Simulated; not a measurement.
# GdPb3, PBE: a self-consistent calculation at fixed positions

Program: an electronic-structure code (development build), plane waves with its own PAW datasets. The cell is strained, with displaced atoms. It was generated, and needn't be a real material.

## Input

Lengths are in Å, energies in eV and positions fractional. Keys for the starting density, mixing and convergence are left out.

```yaml
crystal:
  lattice:
    - [4.952716, 0.051048, 0.021281]
    - [0.051048, 4.914154, 0.023017]
    - [0.021281, 0.023017, 4.859896]
  atoms:
    - { symbol: Gd, position: [0.993657, 0.981751, 0.037372] }
    - { symbol: Pb, position: [0.977146, 0.507791, 0.605574] }
    - { symbol: Pb, position: [0.494356, 0.952561, 0.515081] }
    - { symbol: Pb, position: [0.49567, 0.578825, 0.94867] }
kpoints:
  mp_grid: { grid: [4, 4, 4], shift: [0.0, 0.5, 0.0] }
magnetization:
  spin_polarized: false
scf:
  occupations: { method: fermi_dirac }
  lower_state_search: "off"
hamiltonian:
  pseudopotentials: { kind: paw }
  xc: pbe
basis:
  ecutwfc: 420
```

## Result

- Free energy: -45044.8825 eV per cell, -11261.2206 eV per atom (its zero depends on the PAW datasets)
- Energy extrapolated to zero smearing: -45044.4412 eV per cell
- Valence electrons: 60
- k-points at the start of the run: 32
- Spin: not polarised

Electrons near each atom are the smooth valence density's integral over a sphere (radii in Å: Gd 1.40, Pb 1.40). The spheres may overlap, only waves up to 11 Å⁻¹ are summed, and the values aren't ionic charges.

| Atom | Electrons |
|---|---|
| Gd 1 | 15.85 |
| Pb 2 | 12.12 |
| Pb 3 | 12.11 |
| Pb 4 | 12.19 |

Long-wave Fourier components of the smooth valence density, as the integral over the cell of the density times exp(-iG·r), in electrons:

| h k l | d, Å | Re | Im |
|---|---|---|---|
| 1 0 0 | 4.952 | 3.34 | 1.44 |
| 0 1 0 | 4.913 | 4.18 | 10.4 |
| 0 0 1 | 4.860 | 4.81 | 7.71 |
| 1 1 0 | 3.524 | 2.61 | -5.71 |
| 1 0 1 | 3.483 | 4.54 | -1.43 |
| 0 1 1 | 3.471 | 1.27 | -7.17 |
| 1 0 -1 | 3.454 | 5.60 | 0.55 |
| 1 -1 0 | 3.452 | 2.41 | 3.92 |
| 0 1 -1 | 3.439 | 4.18 | 11.9 |
| 1 1 1 | 2.870 | 30.1 | -3.97 |
| 1 1 -1 | 2.836 | 25.7 | 6.56 |
| 1 -1 -1 | 2.815 | 28.1 | 7.04 |
| 1 -1 1 | 2.814 | 26.8 | -3.44 |
| 2 0 0 | 2.476 | 26.3 | 3.14 |

This state isn't known to be the ground state. Spin polarisation was switched off, and a magnetic state may lie much lower.
